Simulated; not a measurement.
# V2P2Na2O10, r2SCAN: a self-consistent calculation at fixed positions

Program: an electronic-structure code (development build), plane waves with its own PAW datasets. The cell is strained, with displaced atoms. It was generated, and needn't be a real material.

## Input

Lengths are in Å, energies in eV and positions fractional. Keys for the starting density, mixing and convergence are left out.

```yaml
crystal:
  lattice:
    - [6.526175, -0.002766, -0.087204]
    - [-0.003586, 8.559031, 0.18509]
    - [-3.121354, 0.142175, 6.592937]
  atoms:
    - { symbol: V, position: [0.753153, 0.268978, 0.025784] }
    - { symbol: V, position: [0.24507, 0.747882, 0.961337] }
    - { symbol: P, position: [0.261198, 0.434759, 0.243728] }
    - { symbol: P, position: [0.759525, 0.950917, 0.741984] }
    - { symbol: Na, position: [0.245628, 0.417105, 0.696781] }
    - { symbol: Na, position: [0.743017, 0.9133, 0.295536] }
    - { symbol: O, position: [0.738147, 0.18753, 0.732494] }
    - { symbol: O, position: [0.225665, 0.674527, 0.244047] }
    - { symbol: O, position: [0.85364, 0.039037, 0.115149] }
    - { symbol: O, position: [0.16111, 0.535122, 0.860832] }
    - { symbol: O, position: [0.045787, 0.327187, 0.081493] }
    - { symbol: O, position: [0.927058, 0.824358, 0.896621] }
    - { symbol: O, position: [0.651252, 0.446232, 0.889602] }
    - { symbol: O, position: [0.346051, 0.966056, 0.134788] }
    - { symbol: O, position: [0.43168, 0.174121, 0.887829] }
    - { symbol: O, position: [0.577843, 0.683492, 0.112051] }
kpoints:
  mp_grid: { grid: [3, 2, 3], shift: [0.5, 0.5, 0.5] }
magnetization:
  spin_polarized: false
scf:
  occupations: { method: fermi_dirac }
  lower_state_search: "off"
hamiltonian:
  pseudopotentials: { kind: paw }
  xc: r2scan
basis:
  ecutwfc: 500
```

## Result

- Free energy: -15998.1286 eV per cell, -999.8830 eV per atom (its zero depends on the PAW datasets)
- Energy extrapolated to zero smearing: -15997.9682 eV per cell
- Valence electrons: 114
- k-points at the start of the run: 9
- Spin: not polarised

Electrons near each atom are the smooth valence density's integral over a sphere (radii in Å: V 1.40, P 1.39, Na 1.40, O 0.95). The spheres may overlap, only waves up to 11 Å⁻¹ are summed, and the values aren't ionic charges.

| Atom | Electrons |
|---|---|
| V 1 | 12.88 |
| V 2 | 12.03 |
| P 3 | 4.56 |
| P 4 | 5.12 |
| Na 5 | 8.66 |
| Na 6 | 8.43 |
| O 7 | 5.41 |
| O 8 | 5.40 |
| O 9 | 5.46 |
| O 10 | 5.53 |
| O 11 | 5.73 |
| O 12 | 5.78 |
| O 13 | 5.54 |
| O 14 | 5.30 |
| O 15 | 5.35 |
| O 16 | 5.38 |

Long-wave Fourier components of the smooth valence density, as its integral over the cell times exp(-iG·r), in electrons:

| h k l | d, Å | Re | Im |
|---|---|---|---|
| 0 1 0 | 8.553 | -1.52 | -0.97 |
| 0 0 1 | 6.546 | 51.5 | 1.35 |
| 1 0 0 | 5.861 | 0.76 | 1.00 |
| 1 0 -1 | 5.822 | -0.81 | 0.55 |
| 0 1 1 | 5.310 | 11.1 | -12.0 |
| 0 1 -1 | 5.093 | -14.3 | 11.2 |
| 1 1 0 | 4.875 | 16.1 | 23.3 |
| 1 -1 -1 | 4.859 | -29.7 | -3.65 |
| 1 -1 0 | 4.795 | -17.7 | 21.0 |
| 1 1 -1 | 4.767 | 33.4 | -6.83 |
| 0 2 0 | 4.277 | -9.06 | 11.2 |
| 0 2 1 | 3.653 | -16.9 | -1.58 |
| 1 0 1 | 3.642 | 5.50 | 1.18 |
| 1 0 -2 | 3.614 | 0.85 | 3.23 |

This state isn't known to be the ground state.
